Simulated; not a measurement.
# Ir2Se4, PBE with spin-orbit coupling: a self-consistent calculation at fixed positions

Program: an electronic-structure code (development build), plane waves with its own PAW datasets. The cell is a known structure type with other elements put in, at an estimated volume. It was generated, and needn't be a real material.

## Input

Lengths are in Å, energies in eV and positions fractional. Keys for the starting density, mixing and convergence are left out.

```yaml
crystal:
  lattice:
    - [5.837488, 0.0, 0.0]
    - [0.0, 5.837488, 0.0]
    - [0.0, 0.0, 3.889053]
  atoms:
    - { symbol: Ir, position: [0.0, 0.0, 0.0], spin: 1, spin_axis: [0.0, 0.0, 1.0] }
    - { symbol: Ir, position: [0.5, 0.5, 0.5], spin: 1, spin_axis: [0.0, 0.0, 1.0] }
    - { symbol: Se, position: [0.303, 0.303, 0.0] }
    - { symbol: Se, position: [0.197, 0.803, 0.5] }
    - { symbol: Se, position: [0.697, 0.697, 0.0] }
    - { symbol: Se, position: [0.803, 0.197, 0.5] }
kpoints:
  mp_grid: { grid: [3, 3, 5], shift: [0.5, 0.5, 0.5] }
magnetization:
  noncollinear: true
  spin_orbit: true
scf:
  occupations: { method: fermi_dirac, width: 0.0157 }
hamiltonian:
  pseudopotentials: { kind: paw_fr }
  xc: pbe
basis:
  ecutwfc: 420
```

## Result

- Free energy: -45811.5617 eV per cell, -7635.2603 eV per atom (its zero depends on the PAW datasets)
- Energy extrapolated to zero smearing: -45811.5593 eV per cell
- Valence electrons: 98
- k-points at the start of the run: 9
- Spin: spinor wavefunctions
- Total spin moment of the cell: about (0.0, 0.0, 1.1) μB

Electrons near each atom are the smooth valence density's integral over a sphere (radii in Å: Ir 1.40, Se 1.40). The spheres may overlap, only waves up to 11 Å⁻¹ are summed, and the values aren't ionic charges. The spin moments are the program's own, under a smooth weight round each atom that overlaps its neighbours', so an atom can show some of a neighbour's spin and they needn't add up to the total.

| Atom | Electrons | Spin moment (x, y, z), μB |
|---|---|---|
| Ir 1 | 15.97 | 0.00, 0.00, 0.16 |
| Ir 2 | 15.97 | 0.00, 0.00, 0.16 |
| Se 3 | 15.04 | 0.00, 0.00, 0.11 |
| Se 4 | 15.04 | 0.00, 0.00, 0.11 |
| Se 5 | 15.04 | 0.00, 0.00, 0.11 |
| Se 6 | 15.04 | 0.00, 0.00, 0.11 |

Long-wave Fourier components of the smooth valence density, as its integral over the cell times exp(-iG·r), in electrons:

| h k l | d, Å | Re | Im |
|---|---|---|---|
| 1 1 0 | 4.128 | 30.4 | 0.00 |
| 1 -1 0 | 4.128 | 30.4 | 0.00 |
| 0 1 1 | 3.237 | 6.37 | 0.00 |
| 0 1 -1 | 3.237 | 6.37 | 0.00 |
| 1 0 1 | 3.237 | 6.37 | 0.00 |
| 1 0 -1 | 3.237 | 6.37 | 0.00 |
| 0 2 0 | 2.919 | -14.0 | 0.00 |
| 2 0 0 | 2.919 | -14.0 | 0.00 |
| 1 1 1 | 2.831 | -37.2 | 0.00 |
| 1 1 -1 | 2.831 | -37.2 | 0.00 |
| 1 -1 1 | 2.831 | 37.2 | 0.00 |
| 1 -1 -1 | 2.831 | 37.2 | 0.00 |
| 1 2 0 | 2.611 | 23.0 | 0.00 |
| 1 -2 0 | 2.611 | -23.0 | 0.00 |

This state isn't known to be the ground state.
